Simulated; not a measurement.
# Ti4Ge4Er4, a composed functional: a self-consistent calculation at fixed positions

Program: an electronic-structure code (development build), plane waves with its own PAW datasets. The cell is strained, with displaced atoms. It was generated, and needn't be a real material.

## Input

Lengths are in Å, energies in eV and positions fractional. Keys for the starting density, mixing and convergence are left out.

```yaml
crystal:
  lattice:
    - [8.077071, 0.036179, 0.030524]
    - [0.01809, 3.985516, -0.00618]
    - [0.028703, -0.011623, 7.602616]
  atoms:
    - { symbol: Ti, position: [0.390004, 0.19757, 0.011047] }
    - { symbol: Ti, position: [0.880778, 0.261374, 0.001966] }
    - { symbol: Ti, position: [0.120939, 0.735498, 0.975924] }
    - { symbol: Ti, position: [0.596909, 0.722889, 0.040639] }
    - { symbol: Ge, position: [0.1185, 0.258387, 0.278472] }
    - { symbol: Ge, position: [0.640868, 0.271234, 0.212383] }
    - { symbol: Ge, position: [0.396607, 0.767965, 0.715075] }
    - { symbol: Ge, position: [0.835397, 0.789001, 0.726662] }
    - { symbol: Er, position: [0.099541, 0.222146, 0.657391] }
    - { symbol: Er, position: [0.641313, 0.228715, 0.664634] }
    - { symbol: Er, position: [0.403462, 0.712596, 0.323581] }
    - { symbol: Er, position: [0.913557, 0.766626, 0.364558] }
kpoints:
  mp_grid: { grid: [3, 5, 3], shift: [0.0, 0.5, 0.5] }
magnetization:
  spin_polarized: false
scf:
  occupations: { method: fermi_dirac }
  lower_state_search: "off"
hamiltonian:
  pseudopotentials: { kind: paw }
  xc: { exchange: rpbe, correlation: none }
basis:
  ecutwfc: 420
```

## Result

- Free energy: -74900.5680 eV per cell, -6241.7140 eV per atom (its zero depends on the PAW datasets)
- Energy extrapolated to zero smearing: -74899.4358 eV per cell
- Valence electrons: 192
- k-points at the start of the run: 23
- Spin: not polarised

Electrons near each atom are the smooth valence density's integral over a sphere (radii in Å: Ti 1.40, Ge 1.40, Er 1.40). The spheres may overlap, only waves up to 11 Å⁻¹ are summed, and the values aren't ionic charges.

| Atom | Electrons |
|---|---|
| Ti 1 | 10.97 |
| Ti 2 | 10.87 |
| Ti 3 | 10.76 |
| Ti 4 | 11.27 |
| Ge 5 | 13.20 |
| Ge 6 | 13.52 |
| Ge 7 | 13.04 |
| Ge 8 | 13.35 |
| Er 9 | 20.08 |
| Er 10 | 20.23 |
| Er 11 | 20.16 |
| Er 12 | 20.16 |

Long-wave Fourier components of the smooth valence density, as its integral over the cell times exp(-iG·r), in electrons:

| h k l | d, Å | Re | Im |
|---|---|---|---|
| 1 0 0 | 8.077 | 0.49 | 6.63 |
| 0 0 1 | 7.602 | -4.62 | -0.91 |
| 1 0 1 | 5.557 | -15.3 | 3.17 |
| 1 0 -1 | 5.515 | -3.79 | -3.33 |
| 2 0 0 | 4.038 | 18.1 | -2.94 |
| 0 1 0 | 3.985 | 4.88 | -0.05 |
| 0 0 2 | 3.801 | -34.6 | -12.4 |
| 1 1 0 | 3.587 | 8.25 | -5.65 |
| 2 0 1 | 3.578 | 6.82 | -14.3 |
| 1 -1 0 | 3.561 | 0.61 | 8.49 |
| 2 0 -1 | 3.555 | -14.1 | 7.99 |
| 0 1 -1 | 3.534 | -14.7 | -17.1 |
| 0 1 1 | 3.525 | 8.77 | 6.95 |
| 1 0 2 | 3.449 | 17.3 | 11.4 |

This state isn't known to be the ground state.
